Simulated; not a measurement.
# AsPRb6, PBEsol: a self-consistent calculation at fixed positions

Program: an electronic-structure code (development build), plane waves with its own PAW datasets. The cell is a crystal's, with a point defect. It was generated, and needn't be a real material.

## Input

Lengths are in Å, energies in eV and positions fractional. Keys for the starting density, mixing and convergence are left out.

```yaml
crystal:
  lattice:
    - [5.896809, 0.055699, -0.012556]
    - [-2.900167, 5.058642, -0.039265]
    - [-0.022262, -0.093239, 10.526626]
  atoms:
    - { symbol: As, position: [0.322004, 0.6752, 0.270976] }
    - { symbol: P, position: [0.630951, 0.290026, 0.770916] }
    - { symbol: Rb, position: [0.995569, 0.997282, 0.248952] }
    - { symbol: Rb, position: [0.98869, 0.984258, 0.768054] }
    - { symbol: Rb, position: [0.337012, 0.66604, 0.571494] }
    - { symbol: Rb, position: [0.668621, 0.319716, 0.081381] }
    - { symbol: Rb, position: [0.345004, 0.65717, 0.911954] }
    - { symbol: Rb, position: [0.659976, 0.352497, 0.418645] }
kpoints:
  mp_grid: { grid: [4, 4, 2], shift: [0.5, 0.0, 0.0] }
magnetization:
  spin_polarized: false
scf:
  occupations: { method: cold, width: 0.0283 }
  lower_state_search: "off"
hamiltonian:
  pseudopotentials: { kind: paw }
  xc: pbesol
total_charge: 1
basis:
  ecutwfc: 420
```

## Result

- Free energy: -24861.3708 eV per cell, -3107.6714 eV per atom (its zero depends on the PAW datasets)
- Energy extrapolated to zero smearing: -24861.3705 eV per cell
- Valence electrons: 73
- k-points at the start of the run: 16
- Spin: not polarised

Electrons near each atom are the smooth valence density's integral over a sphere (radii in Å: As 1.40, P 1.39, Rb 1.40). The spheres may overlap, only waves up to 11 Å⁻¹ are summed, and the values aren't ionic charges.

| Atom | Electrons |
|---|---|
| As 1 | 13.83 |
| P 2 | 4.10 |
| Rb 3 | 7.46 |
| Rb 4 | 7.46 |
| Rb 5 | 7.46 |
| Rb 6 | 7.45 |
| Rb 7 | 7.45 |
| Rb 8 | 7.45 |

Long-wave Fourier components of the smooth valence density, as its integral over the cell times exp(-iG·r), in electrons:

| h k l | d, Å | Re | Im |
|---|---|---|---|
| 0 0 1 | 10.525 | -0.71 | -9.95 |
| 0 0 2 | 5.263 | -15.9 | 6.65 |
| 1 0 0 | 5.143 | -9.27 | -8.15 |
| 0 1 0 | 5.085 | -7.57 | 8.69 |
| 1 -1 0 | 5.060 | -8.78 | 7.49 |
| 1 0 -1 | 4.644 | 5.37 | -0.49 |
| 0 1 -1 | 4.611 | -1.74 | -7.57 |
| 1 0 1 | 4.598 | -2.68 | 5.37 |
| 1 -1 1 | 4.570 | 3.51 | 4.87 |
| 1 -1 -1 | 4.551 | -1.69 | -7.06 |
| 0 1 1 | 4.547 | 6.15 | 1.89 |
| 1 0 -2 | 3.701 | -12.2 | 8.82 |
| 0 1 -2 | 3.690 | -7.49 | -6.17 |
| 1 -1 2 | 3.657 | -9.21 | -6.17 |

This state isn't known to be the ground state.
